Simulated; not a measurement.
# YRu2Si2, r2SCAN0: a self-consistent calculation at fixed positions

Program: an electronic-structure code (development build), plane waves with its own PAW datasets. The cell is strained, with displaced atoms. It was generated, and needn't be a real material.

## Input

Lengths are in Å, energies in eV and positions fractional. Keys for the starting density, mixing and convergence are left out.

```yaml
crystal:
  lattice:
    - [-0.000166, 4.170262, 1.8e-05]
    - [4.181056, -0.000166, 0.000713]
    - [2.089627, 2.085027, -4.783321]
  atoms:
    - { symbol: "Y", position: [0.99441, 0.992856, 0.004669] }
    - { symbol: Ru, position: [0.762108, 0.260156, 0.512707], spin: 2.0 }
    - { symbol: Ru, position: [0.261564, 0.753476, 0.514118], spin: 2.0 }
    - { symbol: Si, position: [0.387019, 0.364441, 0.251905] }
    - { symbol: Si, position: [0.609281, 0.61309, 0.749304] }
kpoints:
  mp_grid: { grid: [3, 3, 2], shift: [0, 0, 0] }
magnetization:
  spin_polarized: true
scf:
  occupations: { method: methfessel_paxton, width: 0.1517 }
hamiltonian:
  pseudopotentials: { kind: paw }
  xc: r2scan0
basis:
  ecutwfc: 500
```

## Result

The hybrid ran on the mesh above. Its free energy and density were then corrected to a 5×5×4 mesh, by adding the change that an r2SCAN run showed between the two meshes.

- Free energy: -16920.3164 eV per cell, -3384.0633 eV per atom (its zero depends on the PAW datasets)
- Valence electrons: 51
- k-points at the start of the run: 10
- Spin: collinear, with every site's spin moment under 0.01 μB

Electrons near each atom are the smooth valence density's integral over a sphere (radii in Å: Y 1.40, Ru 1.40, Si 1.40). The spheres may overlap, only waves up to 11 Å⁻¹ are summed, and the values aren't ionic charges.

| Atom | Electrons |
|---|---|
| Y 1 | 8.76 |
| Ru 2 | 15.49 |
| Ru 3 | 15.51 |
| Si 4 | 3.85 |
| Si 5 | 4.10 |

Long-wave Fourier components of the smooth valence density, as its integral over the cell times exp(-iG·r), in electrons:

| h k l | d, Å | Re | Im |
|---|---|---|---|
| 0 0 1 | 4.784 | -18.3 | 1.99 |
| 0 1 0 | 3.832 | 3.53 | 0.14 |
| 0 1 1 | 3.831 | 4.45 | -0.12 |
| 1 0 0 | 3.823 | 3.83 | 0.21 |
| 1 0 1 | 3.823 | 4.37 | 0.02 |
| 1 -1 0 | 2.953 | -12.0 | 0.43 |
| 1 1 1 | 2.953 | -11.6 | 4.34 |
| 0 1 -1 | 2.536 | 5.39 | 0.40 |
| 0 1 2 | 2.535 | 4.80 | 0.04 |
| 1 0 -1 | 2.533 | 4.82 | 0.29 |
| 1 0 2 | 2.533 | 4.93 | -0.06 |
| 1 -1 1 | 2.513 | 19.9 | -2.00 |
| 1 1 0 | 2.513 | 20.1 | -1.58 |
| 1 -1 -1 | 2.512 | 20.1 | 0.92 |

This state isn't known to be the ground state.
